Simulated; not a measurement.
# NCa3Au, a composed functional: a self-consistent calculation at fixed positions

Program: an electronic-structure code (development build), plane waves with its own PAW datasets. The cell is a crystal's, with a point defect. It was generated, and needn't be a real material.

## Input

Lengths are in Å, energies in eV and positions fractional. Keys for the starting density, mixing and convergence are left out.

```yaml
crystal:
  lattice:
    - [4.814434, 0.096351, 0.136254]
    - [0.096351, 4.861871, 0.041499]
    - [0.136254, 0.041499, 4.878841]
  atoms:
    - { symbol: "N", position: [0.426381, 0.519402, 0.51615] }
    - { symbol: Ca, position: [0.032576, 0.068749, 0.972958] }
    - { symbol: Ca, position: [0.996966, 0.484287, 0.497793] }
    - { symbol: Au, position: [0.482185, 0.99829, 0.450954] }
    - { symbol: Ca, position: [0.424652, 0.501725, 0.04806] }
kpoints:
  mp_grid: { grid: [2, 2, 2], shift: [0, 0, 0] }
magnetization:
  spin_polarized: false
scf:
  occupations: { method: fermi_dirac }
hamiltonian:
  pseudopotentials: { kind: paw }
  xc:
    exchange: pbe
    correlation: pbe
    exx: { coeff: 0.39, omega: 0.301 }
basis:
  ecutwfc: 420
```

## Result

The hybrid ran on the mesh above. Its free energy and density were then corrected to a 4×4×4 mesh, by adding the change that a PBE run showed between the two meshes.

- Free energy: -18990.9671 eV per cell, -3798.1934 eV per atom (its zero depends on the PAW datasets)
- Valence electrons: 54
- k-points at the start of the run: 8
- Spin: not polarised

Electrons near each atom are the smooth valence density's integral over a sphere (radii in Å: N 1.02, Ca 1.40, Au 1.40). The spheres may overlap, only waves up to 11 Å⁻¹ are summed, and the values aren't ionic charges.

| Atom | Electrons |
|---|---|
| N 1 | 4.72 |
| Ca 2 | 8.39 |
| Ca 3 | 8.71 |
| Au 4 | 17.80 |
| Ca 5 | 8.59 |

Long-wave Fourier components of the smooth valence density, as the integral over the cell of the density times exp(-iG·r), in electrons:

| h k l | d, Å | Re | Im |
|---|---|---|---|
| 0 0 1 | 4.873 | -12.4 | -5.49 |
| 0 1 0 | 4.859 | 2.77 | -3.09 |
| 1 0 0 | 4.806 | -11.4 | -8.56 |
| 1 0 1 | 3.521 | 9.51 | 5.36 |
| 1 1 0 | 3.486 | -5.18 | -1.87 |
| 0 1 1 | 3.467 | -2.53 | -3.97 |
| 0 1 -1 | 3.414 | -3.30 | -0.86 |
| 1 -1 0 | 3.352 | -4.47 | 5.43 |
| 1 0 -1 | 3.330 | 11.0 | -6.87 |
| 1 1 1 | 2.906 | 22.5 | 3.11 |
| 1 -1 1 | 2.799 | 22.3 | 5.52 |
| 1 1 -1 | 2.768 | 20.2 | -2.99 |
| 1 -1 -1 | 2.726 | 21.8 | -0.73 |
| 0 0 2 | 2.436 | 23.1 | 3.98 |

This state isn't known to be the ground state.
